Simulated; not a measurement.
# Hg2Tl4S8, a composed functional: a self-consistent calculation at fixed positions

Program: an electronic-structure code (development build), plane waves with its own PAW datasets. The cell is a known structure type with other elements put in, at an estimated volume, with no exact symmetry. It was generated, and needn't be a real material.

## Input

Lengths are in Å, energies in eV and positions fractional. Keys for the starting density, mixing and convergence are left out.

```yaml
crystal:
  lattice:
    - [0.06059149, 3.99696536, -0.00724202]
    - [6.52481776, -1.89274636, 0.04088873]
    - [-0.45914937, 2.0136103, -12.51055694]
  atoms:
    - { symbol: Hg, position: [0.934216, 0.019951, 0.986844] }
    - { symbol: Hg, position: [0.006285, 0.496299, 0.505276] }
    - { symbol: Tl, position: [0.247491, 0.108761, 0.640395] }
    - { symbol: Tl, position: [0.79019, 0.88902, 0.368427] }
    - { symbol: Tl, position: [0.374322, 0.605106, 0.857882] }
    - { symbol: Tl, position: [0.671368, 0.395115, 0.142627] }
    - { symbol: S, position: [0.719316, 0.346523, 0.940289] }
    - { symbol: S, position: [0.387137, 0.723886, 0.047211] }
    - { symbol: S, position: [0.941596, 0.82097, 0.826609] }
    - { symbol: S, position: [0.004863, 0.170168, 0.171192] }
    - { symbol: S, position: [0.648449, 0.759908, 0.540334] }
    - { symbol: S, position: [0.353432, 0.166789, 0.446827] }
    - { symbol: S, position: [0.890061, 0.440552, 0.687181] }
    - { symbol: S, position: [0.106077, 0.62853, 0.333205] }
kpoints:
  mp_grid: { grid: [5, 3, 2], shift: [0.0, 0.0, 0.0] }
magnetization:
  spin_polarized: false
scf:
  occupations: { method: fermi_dirac, width: 0.1136 }
  lower_state_search: "off"
hamiltonian:
  pseudopotentials: { kind: paw }
  xc:
    exchange: { pbe: { weight: 1.0, kappa: 0.687, mu: 0.1716 } }
    correlation: pbesol
basis:
  ecutwfc: 420
```

## Result

- Free energy: -80151.8651 eV per cell, -5725.1332 eV per atom (its zero depends on the PAW datasets)
- Energy extrapolated to zero smearing: -80151.7303 eV per cell
- Valence electrons: 140
- k-points at the start of the run: 16
- Spin: not polarised

Electrons near each atom are the smooth valence density's integral over a sphere (radii in Å: Hg 1.40, Tl 1.40, S 1.32). The spheres may overlap, only waves up to 11 Å⁻¹ are summed, and the values aren't ionic charges.

| Atom | Electrons |
|---|---|
| Hg 1 | 18.67 |
| Hg 2 | 18.76 |
| Tl 3 | 11.20 |
| Tl 4 | 11.38 |
| Tl 5 | 11.39 |
| Tl 6 | 11.30 |
| S 7 | 5.21 |
| S 8 | 5.22 |
| S 9 | 5.43 |
| S 10 | 5.31 |
| S 11 | 5.35 |
| S 12 | 5.22 |
| S 13 | 5.24 |
| S 14 | 5.35 |

Long-wave Fourier components of the smooth valence density, as its integral over the cell times exp(-iG·r), in electrons:

| h k l | d, Å | Re | Im |
|---|---|---|---|
| 0 0 1 | 12.504 | -0.65 | 3.01 |
| 0 1 0 | 6.546 | -5.02 | 0.95 |
| 0 0 2 | 6.252 | 31.9 | 3.85 |
| 0 1 -1 | 5.910 | 15.1 | -1.29 |
| 0 1 1 | 5.696 | 10.3 | -4.61 |
| 0 1 -2 | 4.626 | 26.6 | -4.14 |
| 0 1 2 | 4.423 | -20.9 | 3.18 |
| 0 0 3 | 4.168 | -2.42 | 2.33 |
| 1 0 0 | 3.816 | 25.1 | 8.90 |
| 1 0 1 | 3.805 | 6.40 | 8.14 |
| 1 -1 1 | 3.755 | 16.2 | 11.9 |
| 1 -1 0 | 3.736 | 7.09 | 5.41 |
| 0 1 -3 | 3.590 | 36.9 | -0.19 |
| 1 0 -1 | 3.512 | -20.1 | 9.06 |

This state isn't known to be the ground state.
